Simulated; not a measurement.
# Cd2P2S6, r2SCAN: a self-consistent calculation at fixed positions

Program: an electronic-structure code (development build), plane waves with its own PAW datasets. The cell is strained, with displaced atoms. It was generated, and needn't be a real material.

## Input

Lengths are in Å, energies in eV and positions fractional. Keys for the starting density, mixing and convergence are left out.

```yaml
crystal:
  lattice:
    - [3.076798, 5.274796, -0.062413]
    - [-2.976184, 5.216706, -0.058989]
    - [-3.013296, 1.646374, 6.215141]
  atoms:
    - { symbol: Cd, position: [0.320532, 0.33228, 0.980154] }
    - { symbol: Cd, position: [0.696412, 0.648537, 0.007398] }
    - { symbol: P, position: [0.030346, 0.918073, 0.165101] }
    - { symbol: P, position: [0.928711, 0.121328, 0.825631] }
    - { symbol: S, position: [0.75418, 0.1392, 0.242157] }
    - { symbol: S, position: [0.11388, 0.482908, 0.282834] }
    - { symbol: S, position: [0.381652, 0.850819, 0.25195] }
    - { symbol: S, position: [0.236926, 0.874589, 0.717851] }
    - { symbol: S, position: [0.939233, 0.47569, 0.746614] }
    - { symbol: S, position: [0.604487, 0.165231, 0.742994] }
kpoints:
  mp_grid: { grid: [4, 4, 3], shift: [0.5, 0.5, 0.5] }
magnetization:
  spin_polarized: false
scf:
  occupations: { method: fermi_dirac }
  lower_state_search: "off"
hamiltonian:
  pseudopotentials: { kind: paw }
  xc: r2scan
basis:
  ecutwfc: 500
```

## Result

- Free energy: -23493.0165 eV per cell, -2349.3017 eV per atom (its zero depends on the PAW datasets)
- Energy extrapolated to zero smearing: -23493.0165 eV per cell
- Valence electrons: 86
- k-points at the start of the run: 24
- Spin: not polarised

Electrons near each atom are the smooth valence density's integral over a sphere (radii in Å: Cd 1.40, P 1.39, S 1.32). The spheres may overlap, only waves up to 11 Å⁻¹ are summed, and the values aren't ionic charges.

| Atom | Electrons |
|---|---|
| Cd 1 | 18.86 |
| Cd 2 | 18.70 |
| P 3 | 5.94 |
| P 4 | 5.78 |
| S 5 | 5.79 |
| S 6 | 5.35 |
| S 7 | 5.54 |
| S 8 | 5.36 |
| S 9 | 5.62 |
| S 10 | 5.67 |

Long-wave Fourier components of the smooth valence density, as the integral over the cell of the density times exp(-iG·r), in electrons:

| h k l | d, Å | Re | Im |
|---|---|---|---|
| 0 0 1 | 6.232 | 37.1 | 1.47 |
| 1 1 0 | 5.080 | -12.5 | 0.03 |
| 1 0 0 | 5.070 | -5.41 | -0.12 |
| 0 1 1 | 4.995 | -8.41 | -2.92 |
| 1 0 -1 | 4.626 | -9.75 | 2.57 |
| 0 1 0 | 4.565 | -11.1 | -3.21 |
| 1 1 1 | 4.529 | -14.7 | -1.02 |
| 1 1 -1 | 3.530 | -14.6 | 0.77 |
| 1 0 1 | 3.480 | -9.47 | 1.96 |
| 0 1 2 | 3.457 | -12.2 | -2.69 |
| 0 0 2 | 3.116 | 9.13 | 1.47 |
| 1 0 -2 | 3.071 | -15.9 | 1.72 |
| 2 1 0 | 3.053 | 20.5 | -0.48 |
| 0 1 -1 | 3.051 | -17.6 | -0.55 |

This state isn't known to be the ground state.
